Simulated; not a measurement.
# F6KTl2Li, r2SCAN: a self-consistent calculation at fixed positions

Program: an electronic-structure code (development build), plane waves with its own PAW datasets. The cell is a known structure type with other elements put in, then strained and with its atoms displaced. It was generated, and needn't be a real material.

## Input

Lengths are in Å, energies in eV and positions fractional. Keys for the starting density, mixing and convergence are left out.

```yaml
crystal:
  lattice:
    - [-0.028965, 4.687169, 4.421323]
    - [4.358005, 0.081738, 4.31062]
    - [4.48025, 4.698711, -0.040507]
  atoms:
    - { symbol: F, position: [0.772676, 0.201573, 0.214402] }
    - { symbol: F, position: [0.271276, 0.746263, 0.22845] }
    - { symbol: F, position: [0.219216, 0.788171, 0.803893] }
    - { symbol: F, position: [0.79078, 0.229191, 0.79249] }
    - { symbol: F, position: [0.216916, 0.216127, 0.735012] }
    - { symbol: F, position: [0.74757, 0.80223, 0.204093] }
    - { symbol: K, position: [0.484506, 0.540726, 0.489708] }
    - { symbol: Tl, position: [0.267475, 0.262174, 0.260468] }
    - { symbol: Tl, position: [0.762081, 0.773236, 0.722186] }
    - { symbol: Li, position: [0.008129, 0.961286, 0.046881] }
kpoints:
  mp_grid: { grid: [4, 4, 4], shift: [0.5, 0.0, 0.0] }
magnetization:
  spin_polarized: false
scf:
  occupations: { method: cold, width: 0.2327 }
  lower_state_search: "off"
hamiltonian:
  pseudopotentials: { kind: paw }
  xc: r2scan
basis:
  ecutwfc: 500
```

## Result

- Free energy: -29523.7631 eV per cell, -2952.3763 eV per atom (its zero depends on the PAW datasets)
- Energy extrapolated to zero smearing: -29523.8201 eV per cell
- Valence electrons: 80
- k-points at the start of the run: 32
- Spin: not polarised

Electrons near each atom are the smooth valence density's integral over a sphere (radii in Å: F 0.96, K 1.40, Tl 1.40, Li 1.40). The spheres may overlap, only waves up to 11 Å⁻¹ are summed, and the values aren't ionic charges.

| Atom | Electrons |
|---|---|
| F 1 | 6.61 |
| F 2 | 6.66 |
| F 3 | 6.61 |
| F 4 | 6.55 |
| F 5 | 6.57 |
| F 6 | 6.63 |
| K 7 | 8.00 |
| Tl 8 | 10.91 |
| Tl 9 | 10.94 |
| Li 10 | 3.93 |

Long-wave Fourier components of the smooth valence density, as its integral over the cell times exp(-iG·r), in electrons:

| h k l | d, Å | Re | Im |
|---|---|---|---|
| 0 0 1 | 5.249 | 0.28 | -1.47 |
| 1 0 0 | 5.232 | -0.84 | -0.72 |
| 1 1 1 | 5.179 | 8.31 | 0.45 |
| 0 1 0 | 5.058 | 3.85 | 2.31 |
| 1 0 1 | 4.651 | 3.15 | 7.67 |
| 0 1 1 | 4.431 | 4.57 | 1.76 |
| 1 1 0 | 4.384 | 4.14 | 1.72 |
| 1 1 2 | 3.242 | 12.6 | 5.62 |
| 2 1 1 | 3.216 | 12.4 | -3.15 |
| 1 -1 0 | 3.175 | 11.3 | 6.56 |
| 1 0 -1 | 3.172 | 11.4 | -2.89 |
| 0 1 -1 | 3.165 | 11.1 | -0.94 |
| 1 2 1 | 3.064 | 13.0 | -8.34 |
| 2 1 2 | 2.796 | -2.98 | 2.84 |

This state isn't known to be the ground state.
